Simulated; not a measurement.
# Se4Cl4Hg6, a composed functional: a self-consistent calculation at fixed positions

Program: an electronic-structure code (development build), plane waves with its own PAW datasets. The cell is a slab in vacuum. It was generated, and needn't be a real material.

## Input

Lengths are in Å, energies in eV and positions fractional. Keys for the starting density, mixing and convergence are left out.

```yaml
crystal:
  lattice:
    - [7.99359, 0.0, 0.0]
    - [-2.694208, 7.532783, 0.0]
    - [0.0, 0.0, 22.50146447]
  atoms:
    - { symbol: Se, position: [0.095794, 0.452948, 0.40832737] }
    - { symbol: Se, position: [0.811088, 0.698256, 0.5183231] }
    - { symbol: Se, position: [0.261017, 0.209641, 0.53025532] }
    - { symbol: Se, position: [0.535838, 0.876092, 0.38090778] }
    - { symbol: Cl, position: [0.338276, 0.758112, 0.5341409] }
    - { symbol: Cl, position: [0.08679, 0.950982, 0.37775319] }
    - { symbol: Cl, position: [0.767859, 0.205552, 0.53028207] }
    - { symbol: Cl, position: [0.534969, 0.388923, 0.39045182] }
    - { symbol: Hg, position: [0.382044, 0.072126, 0.62224681] }
    - { symbol: Hg, position: [0.964265, 0.532672, 0.58857588] }
    - { symbol: Hg, position: [0.811791, 0.199803, 0.4060527] }
    - { symbol: Hg, position: [0.539649, 0.470178, 0.52967545] }
    - { symbol: Hg, position: [0.766749, 0.904091, 0.61264059] }
    - { symbol: Hg, position: [0.353404, 0.963834, 0.45756592] }
kpoints:
  mp_grid: { grid: [3, 3, 1], shift: [0.5, 0.5, 0.0] }
magnetization:
  spin_polarized: false
scf:
  occupations: { method: fermi_dirac }
  lower_state_search: "off"
hamiltonian:
  pseudopotentials: { kind: paw }
  xc: { exchange: rpbe, correlation: pbe }
efield:
  axis: 3
  dipole_correction: true
basis:
  ecutwfc: 420
```

## Result

- Free energy: -109200.9133 eV per cell, -7800.0652 eV per atom (its zero depends on the PAW datasets)
- Energy extrapolated to zero smearing: -109200.6531 eV per cell
- Valence electrons: 212
- k-points at the start of the run: 5
- Spin: not polarised

Electrons near each atom are the smooth valence density's integral over a sphere (radii in Å: Se 1.40, Cl 1.28, Hg 1.40). The spheres may overlap, only waves up to 11 Å⁻¹ are summed, and the values aren't ionic charges.

| Atom | Electrons |
|---|---|
| Se 1 | 14.66 |
| Se 2 | 14.99 |
| Se 3 | 14.88 |
| Se 4 | 14.72 |
| Cl 5 | 6.24 |
| Cl 6 | 6.06 |
| Cl 7 | 6.16 |
| Cl 8 | 6.05 |
| Hg 9 | 18.45 |
| Hg 10 | 18.44 |
| Hg 11 | 18.46 |
| Hg 12 | 18.67 |
| Hg 13 | 18.44 |
| Hg 14 | 18.57 |

Long-wave Fourier components of the smooth valence density, as its integral over the cell times exp(-iG·r), in electrons:

| h k l | d, Å | Re | Im |
|---|---|---|---|
| 0 0 1 | 22.502 | -181 | 3.32 |
| 0 0 2 | 11.251 | 104 | -6.52 |
| 0 1 0 | 7.533 | 17.8 | -6.76 |
| 1 0 0 | 7.527 | -16.7 | 9.69 |
| 0 0 3 | 7.500 | -18.9 | 9.87 |
| 0 1 1 | 7.143 | -16.3 | 6.91 |
| 0 1 -1 | 7.143 | -3.02 | 5.54 |
| 1 0 1 | 7.138 | 11.3 | -6.70 |
| 1 0 -1 | 7.138 | 17.8 | -7.19 |
| 1 -1 0 | 6.538 | -17.5 | -12.6 |
| 1 -1 1 | 6.278 | 32.2 | 29.1 |
| 1 -1 -1 | 6.278 | -8.32 | -1.17 |
| 0 1 2 | 6.259 | 2.75 | -1.37 |
| 0 1 -2 | 6.259 | -20.7 | -7.51 |

This state isn't known to be the ground state.
